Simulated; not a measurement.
# Hg8I4O4, a composed functional: a self-consistent calculation at fixed positions

Program: an electronic-structure code (development build), plane waves with its own PAW datasets. The cell is strained, with displaced atoms. It was generated, and needn't be a real material.

## Input

Lengths are in Å, energies in eV and positions fractional. Keys for the starting density, mixing and convergence are left out.

```yaml
crystal:
  lattice:
    - [0.021729, 6.878867, -0.007289]
    - [8.715321, -3.412039, 0.003981]
    - [1.336779, 0.011051, -6.517785]
  atoms:
    - { symbol: Hg, position: [0.761764, 0.84156, 0.769861] }
    - { symbol: Hg, position: [0.927094, 0.150456, 0.705359] }
    - { symbol: Hg, position: [0.223967, 0.143848, 0.22225] }
    - { symbol: Hg, position: [0.107047, 0.863426, 0.278855] }
    - { symbol: Hg, position: [0.332143, 0.47503, 0.822925] }
    - { symbol: Hg, position: [0.860282, 0.501563, 0.709245] }
    - { symbol: Hg, position: [0.655782, 0.523246, 0.230944] }
    - { symbol: Hg, position: [0.131455, 0.4773, 0.267163] }
    - { symbol: I, position: [0.478408, 0.23472, 0.65596] }
    - { symbol: I, position: [0.190326, 0.766154, 0.82871] }
    - { symbol: I, position: [0.561825, 0.756897, 0.337094] }
    - { symbol: I, position: [0.782505, 0.22506, 0.175135] }
    - { symbol: O, position: [0.683836, 0.596397, 0.806068] }
    - { symbol: O, position: [0.059016, 0.393826, 0.672836] }
    - { symbol: O, position: [0.330274, 0.395194, 0.170469] }
    - { symbol: O, position: [0.948032, 0.607073, 0.347779] }
kpoints:
  mp_grid: { grid: [3, 2, 3], shift: [0.5, 0.5, 0.5] }
magnetization:
  spin_polarized: false
scf:
  occupations: { method: fermi_dirac }
  lower_state_search: "off"
hamiltonian:
  pseudopotentials: { kind: paw }
  xc: { exchange: r2scan, correlation: pbesol }
basis:
  ecutwfc: 500
```

## Result

- Free energy: -143161.1432 eV per cell, -8947.5714 eV per atom (its zero depends on the PAW datasets)
- Energy extrapolated to zero smearing: -143161.1430 eV per cell
- Valence electrons: 252
- k-points at the start of the run: 9
- Spin: not polarised

Electrons near each atom are the smooth valence density's integral over a sphere (radii in Å: Hg 1.40, I 1.40, O 0.95). The spheres may overlap, only waves up to 11 Å⁻¹ are summed, and the values aren't ionic charges.

| Atom | Electrons |
|---|---|
| Hg 1 | 18.56 |
| Hg 2 | 18.59 |
| Hg 3 | 18.67 |
| Hg 4 | 18.63 |
| Hg 5 | 18.56 |
| Hg 6 | 18.95 |
| Hg 7 | 18.61 |
| Hg 8 | 18.74 |
| I 9 | 15.12 |
| I 10 | 15.12 |
| I 11 | 15.15 |
| I 12 | 15.13 |
| O 13 | 5.73 |
| O 14 | 5.73 |
| O 15 | 5.74 |
| O 16 | 5.66 |

Long-wave Fourier components of the smooth valence density, as the integral over the cell of the density times exp(-iG·r), in electrons:

| h k l | d, Å | Re | Im |
|---|---|---|---|
| 0 1 0 | 8.548 | -41.3 | -2.72 |
| 0 0 1 | 6.518 | -2.76 | -2.13 |
| 1 0 0 | 6.394 | 24.2 | 1.30 |
| 1 -1 0 | 6.369 | 18.9 | -1.73 |
| 0 1 1 | 5.772 | -3.99 | -1.25 |
| 1 0 1 | 4.751 | -27.3 | -6.71 |
| 0 1 -1 | 4.744 | -3.16 | 1.64 |
| 1 -1 -1 | 4.731 | 21.6 | 7.89 |
| 1 1 0 | 4.401 | 1.65 | -4.07 |
| 1 0 -1 | 4.398 | 19.1 | -12.2 |
| 1 -1 1 | 4.398 | -10.4 | 1.37 |
| 1 -2 0 | 4.376 | -0.74 | -7.29 |
| 0 2 0 | 4.274 | -1.47 | 1.48 |
| 0 2 1 | 3.957 | -0.91 | -2.17 |

This state isn't known to be the ground state.
